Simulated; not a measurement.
# SeNd, r2SCAN: a self-consistent calculation at fixed positions

Program: an electronic-structure code (development build), plane waves with its own PAW datasets. The cell is strained, with displaced atoms. It was generated, and needn't be a real material.

## Input

Lengths are in Å, energies in eV and positions fractional. Keys for the starting density, mixing and convergence are left out.

```yaml
crystal:
  lattice:
    - [-0.000442, 2.965533, 2.967731]
    - [2.967572, 0.000115, 2.967174]
    - [2.966874, 2.964279, 0.000813]
  atoms:
    - { symbol: Se, position: [0.503585, 0.50076, 0.497992] }
    - { symbol: Nd, position: [0.012262, 0.004211, 0.983086], spin: 3.0 }
kpoints:
  mp_grid: { grid: [5, 5, 5], shift: [0.0, 0.0, 0.0] }
magnetization:
  spin_polarized: true
scf:
  occupations: { method: fermi_dirac }
hamiltonian:
  pseudopotentials: { kind: paw }
  xc: r2scan
basis:
  ecutwfc: 500
```

## Result

- Free energy: -12828.0309 eV per cell, -6414.0155 eV per atom (its zero depends on the PAW datasets)
- Energy extrapolated to zero smearing: -12827.9939 eV per cell
- Valence electrons: 30
- k-points at the start of the run: 63
- Spin: collinear
- Total spin moment of the cell: about 3.7 μB

Electrons near each atom are the smooth valence density's integral over a sphere (radii in Å: Se 1.40, Nd 1.40). The spheres may overlap, only waves up to 11 Å⁻¹ are summed, and the values aren't ionic charges. The spin moments are the program's own, from other spheres that don't overlap.

| Atom | Electrons | Spin moment, μB |
|---|---|---|
| Se 1 | 15.30 | -0.04 |
| Nd 2 | 11.59 | 3.50 |

Long-wave Fourier components of the smooth valence density, as the integral over the cell of the density times exp(-iG·r), in electrons:

| h k l | d, Å | Re | Im |
|---|---|---|---|
| 1 0 0 | 3.426 | -4.19 | -0.33 |
| 1 1 1 | 3.425 | -4.17 | 0.20 |
| 0 1 0 | 3.425 | -4.17 | -0.15 |
| 0 0 1 | 3.424 | -4.21 | 0.67 |
| 0 1 1 | 2.967 | 17.4 | 0.61 |
| 1 1 0 | 2.967 | 17.4 | -0.97 |
| 1 0 1 | 2.965 | 17.4 | 0.08 |
| 1 2 1 | 2.098 | 11.8 | -0.24 |
| 1 0 -1 | 2.098 | 11.7 | -0.95 |
| 1 -1 0 | 2.098 | 11.8 | -0.33 |
| 2 1 1 | 2.098 | 11.8 | -0.57 |
| 1 1 2 | 2.097 | 11.8 | 0.38 |
| 0 1 -1 | 2.097 | 11.8 | -0.62 |
| 1 -1 -1 | 1.790 | -4.49 | -0.17 |

This state isn't known to be the ground state. An open f shell has many self-consistent states, and a run often ends in a higher one.
